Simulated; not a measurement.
# O4Bi4F4Ca4, PBE: a self-consistent calculation at fixed positions

Program: an electronic-structure code (development build), plane waves with its own PAW datasets. The cell is strained, with displaced atoms. It was generated, and needn't be a real material.

## Input

Lengths are in Å, energies in eV and positions fractional. Keys for the starting density, mixing and convergence are left out.

```yaml
crystal:
  lattice:
    - [5.139332, 5.260209, 0.023816]
    - [2.609534, -2.669972, -0.028848]
    - [0.04295, -0.103334, -14.170732]
  atoms:
    - { symbol: O, position: [0.139515, 0.259281, 0.978211] }
    - { symbol: O, position: [0.629965, 0.256828, 0.994949] }
    - { symbol: O, position: [0.348698, 0.753365, 0.984416] }
    - { symbol: O, position: [0.929359, 0.744877, 0.00565] }
    - { symbol: Bi, position: [0.155342, 0.708626, 0.887969] }
    - { symbol: Bi, position: [0.631939, 0.742953, 0.907036] }
    - { symbol: Bi, position: [0.357478, 0.236823, 0.08492] }
    - { symbol: Bi, position: [0.851164, 0.23457, 0.092031] }
    - { symbol: F, position: [0.119161, 0.269779, 0.489668] }
    - { symbol: F, position: [0.622142, 0.265851, 0.481395] }
    - { symbol: F, position: [0.382241, 0.719316, 0.486788] }
    - { symbol: F, position: [0.876533, 0.745577, 0.482836] }
    - { symbol: Ca, position: [0.117971, 0.736791, 0.603185] }
    - { symbol: Ca, position: [0.643071, 0.799175, 0.597278] }
    - { symbol: Ca, position: [0.381244, 0.295898, 0.410387] }
    - { symbol: Ca, position: [0.882723, 0.235908, 0.406191] }
kpoints:
  mp_grid: { grid: [3, 5, 2], shift: [0.5, 0.0, 0.5] }
magnetization:
  spin_polarized: false
scf:
  occupations: { method: fermi_dirac }
  lower_state_search: "off"
hamiltonian:
  pseudopotentials: { kind: paw }
  xc: pbe
basis:
  ecutwfc: 420
```

## Result

- Free energy: -62358.9562 eV per cell, -3897.4348 eV per atom (its zero depends on the PAW datasets)
- Energy extrapolated to zero smearing: -62358.8625 eV per cell
- Valence electrons: 152
- k-points at the start of the run: 15
- Spin: not polarised

Electrons near each atom are the smooth valence density's integral over a sphere (radii in Å: O 0.95, Bi 1.40, F 0.96, Ca 1.40). The spheres may overlap, only waves up to 11 Å⁻¹ are summed, and the values aren't ionic charges.

| Atom | Electrons |
|---|---|
| O 1 | 5.69 |
| O 2 | 5.71 |
| O 3 | 5.76 |
| O 4 | 5.59 |
| Bi 5 | 12.98 |
| Bi 6 | 12.72 |
| Bi 7 | 12.71 |
| Bi 8 | 12.74 |
| F 9 | 6.76 |
| F 10 | 6.78 |
| F 11 | 6.78 |
| F 12 | 6.77 |
| Ca 13 | 8.35 |
| Ca 14 | 8.37 |
| Ca 15 | 8.91 |
| Ca 16 | 8.71 |

Long-wave Fourier components of the smooth valence density, as its integral over the cell times exp(-iG·r), in electrons:

| h k l | d, Å | Re | Im |
|---|---|---|---|
| 0 0 1 | 14.169 | 12.1 | 1.71 |
| 1 0 0 | 7.352 | 0.72 | -2.20 |
| 0 0 2 | 7.085 | 79.6 | 8.33 |
| 1 0 -1 | 6.542 | -4.49 | -3.92 |
| 1 0 1 | 6.510 | 2.08 | -3.15 |
| 1 0 -2 | 5.117 | -5.62 | 1.66 |
| 1 0 2 | 5.086 | 2.47 | -2.54 |
| 0 0 3 | 4.723 | -6.84 | -5.66 |
| 1 0 -3 | 3.985 | -2.55 | 1.02 |
| 1 0 3 | 3.963 | 2.70 | -0.51 |
| 0 1 0 | 3.732 | -4.25 | -0.49 |
| 2 0 0 | 3.676 | -7.17 | -0.89 |
| 0 1 1 | 3.622 | -32.8 | -1.43 |
| 0 1 -1 | 3.596 | 35.2 | 0.57 |

This state isn't known to be the ground state.
